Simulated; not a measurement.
# NaI2, B3LYP5: a self-consistent calculation at fixed positions

Program: an electronic-structure code (development build), plane waves with its own PAW datasets. The system is an isolated atom, molecule or cluster in a periodic box.

## Input

Lengths are in Å, energies in eV and positions fractional. Keys for the starting density, mixing and convergence are left out.

```yaml
crystal:
  lattice:
    - [12.454867, 0.0, 0.0]
    - [0.0, 14.316406, 0.0]
    - [0.0, 0.0, 9.633049]
  atoms:
    - { symbol: Na, position: [0.501064803, 0.499036868, 0.49919833] }
    - { symbol: I, position: [0.379378764, 0.330048755, 0.490510535] }
    - { symbol: I, position: [0.620621236, 0.669951245, 0.509489465] }
kpoints:
  mp_grid: { grid: [1, 1, 1], shift: [0, 0, 0] }
magnetization:
  spin_polarized: true
scf:
  occupations: { method: fermi_dirac }
hamiltonian:
  pseudopotentials: { kind: paw }
  xc: b3lyp5
basis:
  ecutwfc: 420
```

## Result

- Free energy: -16534.8150 eV per cell, -5511.6050 eV per atom (its zero depends on the PAW datasets)
- Valence electrons: 43
- Spin: collinear
- Total spin moment of the cell: about -1.0 μB

Electrons near each atom are the smooth valence density's integral over a sphere (radii in Å: Na 1.40, I 1.40). The spheres may overlap, only waves up to 11 Å⁻¹ are summed, and the values aren't ionic charges. The spin moments are the program's own, from other spheres that don't overlap.

| Atom | Electrons | Spin moment, μB |
|---|---|---|
| Na 1 | 8.23 | 0.00 |
| I 2 | 15.01 | -0.29 |
| I 3 | 15.01 | -0.29 |

Long-wave Fourier components of the smooth valence density, as its integral over the cell times exp(-iG·r), in electrons:

| h k l | d, Å | Re | Im |
|---|---|---|---|
| 0 1 0 | 14.316 | -24.6 | -0.05 |
| 1 0 0 | 12.455 | -32.5 | 0.05 |
| 0 0 1 | 9.633 | -40.6 | -0.04 |
| 1 1 0 | 9.397 | 0.13 | 0.00 |
| 1 -1 0 | 9.397 | 39.0 | -0.10 |
| 0 1 1 | 7.992 | 21.7 | 0.09 |
| 0 1 -1 | 7.992 | 25.0 | 0.01 |
| 1 0 1 | 7.620 | 29.5 | -0.01 |
| 1 0 -1 | 7.620 | 32.1 | -0.09 |
| 0 2 0 | 7.158 | -8.41 | 0.10 |
| 1 1 1 | 6.726 | 1.34 | -0.04 |
| 1 1 -1 | 6.726 | -2.17 | 0.04 |
| 1 -1 1 | 6.726 | -37.5 | 0.06 |
| 1 -1 -1 | 6.726 | -36.4 | 0.14 |

This state isn't known to be the ground state.
